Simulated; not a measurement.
# Sb2Te4Sn, PBE: a self-consistent calculation at fixed positions

Program: an electronic-structure code (development build), plane waves with its own PAW datasets. The cell is strained, with displaced atoms. It was generated, and needn't be a real material.

## Input

Lengths are in Å, energies in eV and positions fractional. Keys for the starting density, mixing and convergence are left out.

```yaml
crystal:
  lattice:
    - [4.252246, -0.001839, 0.01016]
    - [-2.127716, 3.705037, -0.011984]
    - [-2.093888, 1.209914, 13.782566]
  atoms:
    - { symbol: Sb, position: [0.467653, 0.520518, 0.289423] }
    - { symbol: Sb, position: [0.557804, 0.458978, 0.714989] }
    - { symbol: Te, position: [0.14398, 0.818297, 0.438397] }
    - { symbol: Te, position: [0.8945, 0.182956, 0.55237] }
    - { symbol: Sn, position: [0.968677, 0.954972, 9.8e-05] }
    - { symbol: Te, position: [0.302069, 0.682204, 0.838494] }
    - { symbol: Te, position: [0.719372, 0.319094, 0.149188] }
kpoints:
  mp_grid: { grid: [5, 5, 2], shift: [0.5, 0.5, 0.5] }
magnetization:
  spin_polarized: false
scf:
  occupations: { method: cold, width: 0.0141 }
  lower_state_search: "off"
hamiltonian:
  pseudopotentials: { kind: paw }
  xc: pbe
basis:
  ecutwfc: 420
```

## Result

- Free energy: -46911.9971 eV per cell, -6701.7139 eV per atom (its zero depends on the PAW datasets)
- Energy extrapolated to zero smearing: -46911.9971 eV per cell
- Valence electrons: 108
- k-points at the start of the run: 25
- Spin: not polarised

Electrons near each atom are the smooth valence density's integral over a sphere (radii in Å: Sb 1.40, Te 1.40, Sn 1.40). The spheres may overlap, only waves up to 11 Å⁻¹ are summed, and the values aren't ionic charges.

| Atom | Electrons |
|---|---|
| Sb 1 | 12.96 |
| Sb 2 | 12.98 |
| Te 3 | 14.08 |
| Te 4 | 14.10 |
| Sn 5 | 12.04 |
| Te 6 | 14.12 |
| Te 7 | 14.08 |

Long-wave Fourier components of the smooth valence density, as its integral over the cell times exp(-iG·r), in electrons:

| h k l | d, Å | Re | Im |
|---|---|---|---|
| 0 0 1 | 13.790 | -4.86 | -0.10 |
| 0 0 2 | 6.895 | -0.52 | 1.04 |
| 0 0 3 | 4.597 | -10.2 | -4.43 |
| 0 1 0 | 3.691 | -11.1 | 1.31 |
| 1 0 0 | 3.673 | -0.58 | 1.92 |
| 1 -1 -1 | 3.673 | 12.4 | -1.37 |
| 0 1 1 | 3.644 | -5.44 | 2.26 |
| 1 -1 0 | 3.636 | 2.88 | -1.43 |
| 1 0 -1 | 3.628 | -10.0 | 4.65 |
| 0 1 -1 | 3.491 | 5.57 | 2.62 |
| 1 0 1 | 3.475 | 2.68 | 3.23 |
| 1 -1 -2 | 3.468 | -2.22 | 1.18 |
| 0 0 4 | 3.447 | 8.41 | -2.73 |
| 1 -1 1 | 3.377 | -6.34 | -1.04 |

This state isn't known to be the ground state.
